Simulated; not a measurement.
# Zr2Ti2As2, PBE: a self-consistent calculation at fixed positions

Program: an electronic-structure code (development build), plane waves with its own PAW datasets. The cell is strained, with displaced atoms. It was generated, and needn't be a real material.

## Input

Lengths are in Å, energies in eV and positions fractional. Keys for the starting density, mixing and convergence are left out.

```yaml
crystal:
  lattice:
    - [-0.186589, 3.70432, -0.03678]
    - [3.874503, -0.186589, 0.012302]
    - [1.819951, 1.830635, -7.318596]
  atoms:
    - { symbol: Zr, position: [0.298129, 0.341457, 0.348385] }
    - { symbol: Zr, position: [0.677464, 0.634326, 0.639975] }
    - { symbol: Ti, position: [0.495068, 0.027356, 0.987035] }
    - { symbol: Ti, position: [0.987281, 0.4722, 0.999568] }
    - { symbol: As, position: [0.11402, 0.180175, 0.735583] }
    - { symbol: As, position: [0.834945, 0.833134, 0.248234] }
kpoints:
  mp_grid: { grid: [5, 5, 3], shift: [0.0, 0.0, 0.5] }
magnetization:
  spin_polarized: false
scf:
  occupations: { method: fermi_dirac }
  lower_state_search: "off"
hamiltonian:
  pseudopotentials: { kind: paw }
  xc: pbe
basis:
  ecutwfc: 420
```

## Result

- Free energy: -23083.8710 eV per cell, -3847.3118 eV per atom (its zero depends on the PAW datasets)
- Energy extrapolated to zero smearing: -23083.8092 eV per cell
- Valence electrons: 78
- k-points at the start of the run: 38
- Spin: not polarised

Electrons near each atom are the smooth valence density's integral over a sphere (radii in Å: Zr 1.40, Ti 1.40, As 1.40). The spheres may overlap, only waves up to 11 Å⁻¹ are summed, and the values aren't ionic charges.

| Atom | Electrons |
|---|---|
| Zr 1 | 10.15 |
| Zr 2 | 10.20 |
| Ti 3 | 11.27 |
| Ti 4 | 11.24 |
| As 5 | 14.62 |
| As 6 | 14.54 |

Long-wave Fourier components of the smooth valence density, as its integral over the cell times exp(-iG·r), in electrons:

| h k l | d, Å | Re | Im |
|---|---|---|---|
| 0 0 1 | 7.305 | 7.93 | 0.40 |
| 0 1 0 | 3.737 | 1.41 | -4.13 |
| 0 1 1 | 3.728 | 16.0 | -2.58 |
| 0 0 2 | 3.653 | -9.29 | -1.15 |
| 1 0 1 | 3.595 | 8.90 | 2.41 |
| 1 0 0 | 3.562 | 8.70 | 2.30 |
| 0 1 -1 | 3.033 | -6.53 | -0.97 |
| 0 1 2 | 3.018 | 0.26 | -0.40 |
| 1 0 2 | 2.969 | -2.00 | -2.68 |
| 1 0 -1 | 2.914 | -4.68 | -0.36 |
| 1 -1 0 | 2.809 | 15.4 | 3.07 |
| 1 -1 1 | 2.638 | -21.0 | -2.51 |
| 1 -1 -1 | 2.606 | -17.7 | 0.63 |
| 1 1 1 | 2.546 | 13.4 | 3.35 |

This state isn't known to be the ground state.
